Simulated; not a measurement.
# Br6Au2Rb2, a composed functional: a self-consistent calculation at fixed positions

Program: an electronic-structure code (development build), plane waves with its own PAW datasets. The cell is strained, with displaced atoms. It was generated, and needn't be a real material.

## Input

Lengths are in Å, energies in eV and positions fractional. Keys for the starting density, mixing and convergence are left out.

```yaml
crystal:
  lattice:
    - [-0.085554, 6.942099, 0.0897]
    - [2.98372, -3.440381, 5.31452]
    - [5.041422, 3.339743, -5.380485]
  atoms:
    - { symbol: Br, position: [0.286496, 0.21682, 0.628687] }
    - { symbol: Br, position: [0.72505, 0.791782, 0.366046] }
    - { symbol: Au, position: [0.996999, 0.024102, 0.996793] }
    - { symbol: Rb, position: [0.766004, 0.267877, 0.73729] }
    - { symbol: Rb, position: [0.230262, 0.717437, 0.250121] }
    - { symbol: Au, position: [0.5336, 0.504457, 0.502786] }
    - { symbol: Br, position: [0.279243, 0.2717, 0.178142] }
    - { symbol: Br, position: [0.182417, 0.738673, 0.811631] }
    - { symbol: Br, position: [0.750732, 0.758543, 0.834502] }
    - { symbol: Br, position: [0.791575, 0.256705, 0.170647] }
kpoints:
  mp_grid: { grid: [2, 2, 2], shift: [0, 0, 0] }
magnetization:
  spin_polarized: false
scf:
  occupations: { method: gaussian, width: 0.1234 }
hamiltonian:
  pseudopotentials: { kind: paw }
  xc:
    exchange: pbe
    correlation: pbe
    exx: { coeff: 0.431, omega: 0.161 }
basis:
  ecutwfc: 420
```

## Result

The hybrid ran on the mesh above. Its free energy and density were then corrected to a 3×3×3 mesh, by adding the change that a PBE run showed between the two meshes.

- Free energy: -49577.9576 eV per cell, -4957.7958 eV per atom (its zero depends on the PAW datasets)
- Valence electrons: 98
- k-points at the start of the run: 8
- Spin: not polarised

Electrons near each atom are the smooth valence density's integral over a sphere (radii in Å: Br 1.40, Au 1.40, Rb 1.40). The spheres may overlap, only waves up to 11 Å⁻¹ are summed, and the values aren't ionic charges.

| Atom | Electrons |
|---|---|
| Br 1 | 6.34 |
| Br 2 | 6.32 |
| Au 3 | 18.32 |
| Rb 4 | 7.47 |
| Rb 5 | 7.47 |
| Au 6 | 18.14 |
| Br 7 | 6.22 |
| Br 8 | 6.14 |
| Br 9 | 6.51 |
| Br 10 | 6.27 |

Long-wave Fourier components of the smooth valence density, as its integral over the cell times exp(-iG·r), in electrons:

| h k l | d, Å | Re | Im |
|---|---|---|---|
| 0 0 1 | 7.064 | 1.91 | 0.54 |
| 1 0 0 | 5.900 | 2.38 | 4.22 |
| 0 1 0 | 5.811 | -0.95 | -2.13 |
| 1 -1 1 | 5.766 | 0.64 | 5.87 |
| 0 1 -1 | 5.382 | 27.8 | -3.48 |
| 1 -1 0 | 5.252 | 28.2 | -0.52 |
| 1 0 1 | 5.152 | 27.8 | -1.17 |
| 1 0 -1 | 4.088 | 35.6 | -3.37 |
| 1 -1 2 | 3.954 | 36.3 | 1.85 |
| 0 1 1 | 3.929 | 28.2 | -1.12 |
| 0 1 -2 | 3.546 | 21.4 | -3.80 |
| 0 0 2 | 3.532 | 7.19 | -0.94 |
| 1 1 0 | 3.526 | 27.5 | -1.83 |
| 1 -2 1 | 3.498 | 26.8 | 1.10 |

This state isn't known to be the ground state.
